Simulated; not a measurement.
# BaB2O5Cu, a composed functional: a self-consistent calculation at fixed positions

Program: an electronic-structure code (development build), plane waves with its own PAW datasets. The cell is strained, with displaced atoms. It was generated, and needn't be a real material.

## Input

Lengths are in Å, energies in eV and positions fractional. Keys for the starting density, mixing and convergence are left out.

```yaml
crystal:
  lattice:
    - [3.162917, 4.410808, 0.021585]
    - [3.342517, -4.53789, 0.093238]
    - [0.356162, 0.022545, -3.830287]
  atoms:
    - { symbol: Ba, position: [0.000936, 0.999958, 0.989737] }
    - { symbol: B, position: [0.481193, 0.86126, 0.599089] }
    - { symbol: B, position: [0.118837, 0.513431, 0.401127] }
    - { symbol: O, position: [0.247968, 0.757969, 0.500157] }
    - { symbol: O, position: [0.519545, 0.086357, 0.744246] }
    - { symbol: O, position: [0.919808, 0.479024, 0.241558] }
    - { symbol: O, position: [0.679304, 0.761114, 0.532457] }
    - { symbol: O, position: [0.231156, 0.31753, 0.472766] }
    - { symbol: Cu, position: [0.591674, 0.414185, 0.492444] }
kpoints:
  mp_grid: { grid: [4, 4, 5], shift: [0.0, 0.5, 0.5] }
magnetization:
  spin_polarized: false
scf:
  occupations: { method: fermi_dirac, width: 0.0166 }
  lower_state_search: "off"
hamiltonian:
  pseudopotentials: { kind: paw }
  xc: { exchange: { rpw86: 0.16, slater: 0.84 }, correlation: pbe }
basis:
  ecutwfc: 420
```

## Result

- Free energy: -15365.9450 eV per cell, -1707.3272 eV per atom (its zero depends on the PAW datasets)
- Energy extrapolated to zero smearing: -15365.9408 eV per cell
- Valence electrons: 65
- k-points at the start of the run: 40
- Spin: not polarised

Electrons near each atom are the smooth valence density's integral over a sphere (radii in Å: Ba 1.40, B 1.15, O 0.95, Cu 1.40). The spheres may overlap, only waves up to 11 Å⁻¹ are summed, and the values aren't ionic charges.

| Atom | Electrons |
|---|---|
| Ba 1 | 7.37 |
| B 2 | 5.76 |
| B 3 | 5.63 |
| O 4 | 6.05 |
| O 5 | 5.80 |
| O 6 | 5.95 |
| O 7 | 5.83 |
| O 8 | 5.78 |
| Cu 9 | 19.30 |

Long-wave Fourier components of the smooth valence density, as the integral over the cell of the density times exp(-iG·r), in electrons:

| h k l | d, Å | Re | Im |
|---|---|---|---|
| 0 1 0 | 5.354 | -11.0 | -4.65 |
| 1 0 0 | 5.151 | -10.5 | 4.98 |
| 1 -1 0 | 4.471 | 4.38 | -11.6 |
| 0 0 1 | 3.836 | -28.4 | -0.25 |
| 1 1 0 | 3.242 | 5.54 | -1.07 |
| 0 1 1 | 3.200 | 17.1 | 12.8 |
| 1 0 1 | 3.183 | 18.2 | -11.7 |
| 0 1 -1 | 3.042 | 17.9 | -9.06 |
| 1 0 -1 | 2.980 | 17.3 | 7.20 |
| 1 -1 1 | 2.933 | -5.29 | 7.60 |
| 1 -1 -1 | 2.890 | -4.31 | 7.23 |
| 1 -2 0 | 2.751 | 4.97 | 14.8 |
| 0 2 0 | 2.677 | 4.96 | 14.4 |
| 2 -1 0 | 2.667 | 5.02 | 15.1 |

This state isn't known to be the ground state.
